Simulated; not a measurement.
# AgY, PBE0: a self-consistent calculation at fixed positions

Program: an electronic-structure code (development build), plane waves with its own PAW datasets. The cell matches entry 1509565 of the Crystallography Open Database, at 0.991 times its volume per atom.

## Input

Lengths are in Å, energies in eV and positions fractional. Keys for the starting density, mixing and convergence are left out.

```yaml
crystal:
  lattice:
    - [3.60812, 0.0, 0.0]
    - [0.0, 3.60812, 0.0]
    - [0.0, 0.0, 3.60812]
  atoms:
    - { symbol: Ag, position: [0.0, 0.0, 0.0] }
    - { symbol: "Y", position: [0.5, 0.5, 0.5] }
kpoints:
  mp_grid: { grid: [3, 3, 3], shift: [0, 0, 0] }
magnetization:
  spin_polarized: false
scf:
  occupations: { method: gaussian, width: 0.0406 }
hamiltonian:
  pseudopotentials: { kind: paw }
  xc: pbe0
basis:
  ecutwfc: 420
```

## Result

The hybrid ran on the mesh above. Its free energy and density were then corrected to a 5×5×5 mesh, by adding the change that a PBE run showed between the two meshes.

- Free energy: -11444.3969 eV per cell, -5722.1985 eV per atom (its zero depends on the PAW datasets)
- Valence electrons: 30
- k-points at the start of the run: 4
- Spin: not polarised

Electrons near each atom are the smooth valence density's integral over a sphere (radii in Å: Ag 1.40, Y 1.40). The spheres may overlap, only waves up to 11 Å⁻¹ are summed, and the values aren't ionic charges.

| Atom | Electrons |
|---|---|
| Ag 1 | 18.18 |
| Y 2 | 8.81 |

Long-wave Fourier components of the smooth valence density, as its integral over the cell times exp(-iG·r), in electrons:

| h k l | d, Å | Re | Im |
|---|---|---|---|
| 0 0 1 | 3.608 | 7.98 | 0.00 |
| 0 1 0 | 3.608 | 7.98 | 0.00 |
| 1 0 0 | 3.608 | 7.98 | 0.00 |
| 0 1 1 | 2.551 | 15.3 | 0.00 |
| 0 1 -1 | 2.551 | 15.3 | 0.00 |
| 1 0 1 | 2.551 | 15.3 | 0.00 |
| 1 0 -1 | 2.551 | 15.3 | 0.00 |
| 1 1 0 | 2.551 | 15.3 | 0.00 |
| 1 -1 0 | 2.551 | 15.3 | 0.00 |
| 1 1 1 | 2.083 | 5.60 | 0.00 |
| 1 1 -1 | 2.083 | 5.60 | 0.00 |
| 1 -1 1 | 2.083 | 5.60 | 0.00 |
| 1 -1 -1 | 2.083 | 5.60 | 0.00 |
| 0 0 2 | 1.804 | 9.37 | 0.00 |

This state isn't known to be the ground state.
